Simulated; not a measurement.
# Se3Er2, PBE: a self-consistent calculation at fixed positions

Program: an electronic-structure code (development build), plane waves with its own PAW datasets. The cell is a crystal's, with a point defect. It was generated, and needn't be a real material.

## Input

Lengths are in Å, energies in eV and positions fractional. Keys for the starting density, mixing and convergence are left out.

```yaml
crystal:
  lattice:
    - [4.076082, -0.031136, 0.001536]
    - [-0.031136, 4.045225, 0.056723]
    - [0.003133, 0.115729, 8.074535]
  atoms:
    - { symbol: Se, position: [0.027586, 0.993443, 0.01204] }
    - { symbol: Se, position: [0.469637, 0.519185, 0.002128] }
    - { symbol: Se, position: [0.949877, 0.496507, 0.353623] }
    - { symbol: Er, position: [0.483343, 0.980759, 0.23848] }
    - { symbol: Er, position: [0.961008, 0.547453, 0.732004] }
kpoints:
  mp_grid: { grid: [5, 5, 3], shift: [0.0, 0.0, 0.5] }
magnetization:
  spin_polarized: false
scf:
  occupations: { method: fermi_dirac }
  lower_state_search: "off"
hamiltonian:
  pseudopotentials: { kind: paw }
  xc: pbe
basis:
  ecutwfc: 420
```

## Result

- Free energy: -40584.7661 eV per cell, -8116.9532 eV per atom (its zero depends on the PAW datasets)
- Energy extrapolated to zero smearing: -40584.2269 eV per cell
- Valence electrons: 92
- k-points at the start of the run: 38
- Spin: not polarised

Electrons near each atom are the smooth valence density's integral over a sphere (radii in Å: Se 1.40, Er 1.40). The spheres may overlap, only waves up to 11 Å⁻¹ are summed, and the values aren't ionic charges.

| Atom | Electrons |
|---|---|
| Se 1 | 15.12 |
| Se 2 | 15.11 |
| Se 3 | 15.04 |
| Er 4 | 20.13 |
| Er 5 | 19.96 |

Long-wave Fourier components of the smooth valence density, as its integral over the cell times exp(-iG·r), in electrons:

| h k l | d, Å | Re | Im |
|---|---|---|---|
| 0 0 1 | 8.072 | 20.1 | -13.5 |
| 1 0 0 | 4.076 | 11.9 | 1.76 |
| 0 1 0 | 4.044 | -12.2 | 8.83 |
| 0 0 2 | 4.036 | -11.4 | 4.00 |
| 0 1 1 | 3.657 | 7.53 | -20.9 |
| 1 0 1 | 3.640 | -12.8 | 14.5 |
| 1 0 -1 | 3.637 | -7.29 | -29.1 |
| 0 1 -1 | 3.575 | 13.3 | 24.1 |
| 0 1 2 | 2.898 | 3.55 | -14.7 |
| 1 -1 0 | 2.893 | -16.1 | -9.27 |
| 1 0 2 | 2.869 | -5.18 | 0.93 |
| 1 0 -2 | 2.866 | 0.75 | -14.0 |
| 1 1 0 | 2.849 | -16.8 | -6.54 |
| 0 1 -2 | 2.817 | 0.57 | 6.47 |

This state isn't known to be the ground state.
